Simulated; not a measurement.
# Ti2Pb2O6, r2SCAN: a self-consistent calculation at fixed positions

Program: an electronic-structure code (development build), plane waves with its own PAW datasets. The cell matches entry 1525905 of the Crystallography Open Database, at 1.005 times its volume per atom.

## Input

Lengths are in Å, energies in eV and positions fractional. Keys for the starting density, mixing and convergence are left out.

```yaml
crystal:
  lattice:
    - [3.9064275, 3.9064275, 0.0]
    - [3.9064275, -3.9064275, 0.0]
    - [0.0, 0.0, 4.15752236]
  atoms:
    - { symbol: Ti, position: [0.0, 0.0, 0.0337], spin: 1.0 }
    - { symbol: Ti, position: [0.5, 0.5, 0.0337], spin: -1.0 }
    - { symbol: Pb, position: [0.0, 0.5, 0.5] }
    - { symbol: Pb, position: [0.5, 0.0, 0.5] }
    - { symbol: O, position: [0.0, 0.0, 0.6088] }
    - { symbol: O, position: [0.5, 0.5, 0.6088] }
    - { symbol: O, position: [0.25, 0.25, 0.1123] }
    - { symbol: O, position: [0.75, 0.75, 0.1123] }
    - { symbol: O, position: [0.25, 0.75, 0.1123] }
    - { symbol: O, position: [0.75, 0.25, 0.1123] }
kpoints:
  mp_grid: { grid: [3, 3, 4], shift: [0.5, 0.5, 0.0] }
magnetization:
  spin_polarized: true
scf:
  occupations: { method: fermi_dirac }
hamiltonian:
  pseudopotentials: { kind: paw }
  xc: r2scan
total_charge: 2
basis:
  ecutwfc: 500
```

## Result

- Free energy: -32290.4495 eV per cell, -3229.0449 eV per atom (its zero depends on the PAW datasets)
- Energy extrapolated to zero smearing: -32290.3743 eV per cell
- Valence electrons: 86
- k-points at the start of the run: 9
- Spin: collinear
- Total spin moment of the cell: about 1.2 μB

Electrons near each atom are the smooth valence density's integral over a sphere (radii in Å: Ti 1.40, Pb 1.40, O 0.95). The spheres may overlap, only waves up to 11 Å⁻¹ are summed, and the values aren't ionic charges. The spin moments are the program's own, from other spheres that don't overlap.

| Atom | Electrons | Spin moment, μB |
|---|---|---|
| Ti 1 | 11.82 | -0.03 |
| Ti 2 | 11.82 | -0.03 |
| Pb 3 | 11.60 | 0.05 |
| Pb 4 | 11.60 | 0.05 |
| O 5 | 5.63 | 0.11 |
| O 6 | 5.63 | 0.11 |
| O 7 | 5.62 | 0.22 |
| O 8 | 5.62 | 0.22 |
| O 9 | 5.62 | 0.22 |
| O 10 | 5.62 | 0.22 |

Long-wave Fourier components of the smooth valence density, as its integral over the cell times exp(-iG·r), in electrons:

| h k l | d, Å | Re | Im |
|---|---|---|---|
| 0 0 1 | 4.157 | 5.61 | -10.5 |
| 1 1 0 | 3.906 | 8.61 | 0.00 |
| 1 -1 0 | 3.906 | 8.61 | 0.00 |
| 1 1 1 | 2.847 | 20.8 | 2.59 |
| 1 1 -1 | 2.847 | 20.8 | -2.59 |
| 1 -1 1 | 2.847 | 20.8 | 2.59 |
| 1 -1 -1 | 2.847 | 20.8 | -2.59 |
| 0 2 0 | 2.762 | 18.4 | 0.00 |
| 2 0 0 | 2.762 | 18.4 | 0.00 |
| 2 0 1 | 2.301 | -16.3 | 11.5 |
| 2 0 -1 | 2.301 | -16.3 | -11.5 |
| 0 2 1 | 2.301 | -16.3 | 11.5 |
| 0 2 -1 | 2.301 | -16.3 | -11.5 |
| 0 0 2 | 2.079 | 21.6 | -22.8 |

This state isn't known to be the ground state.
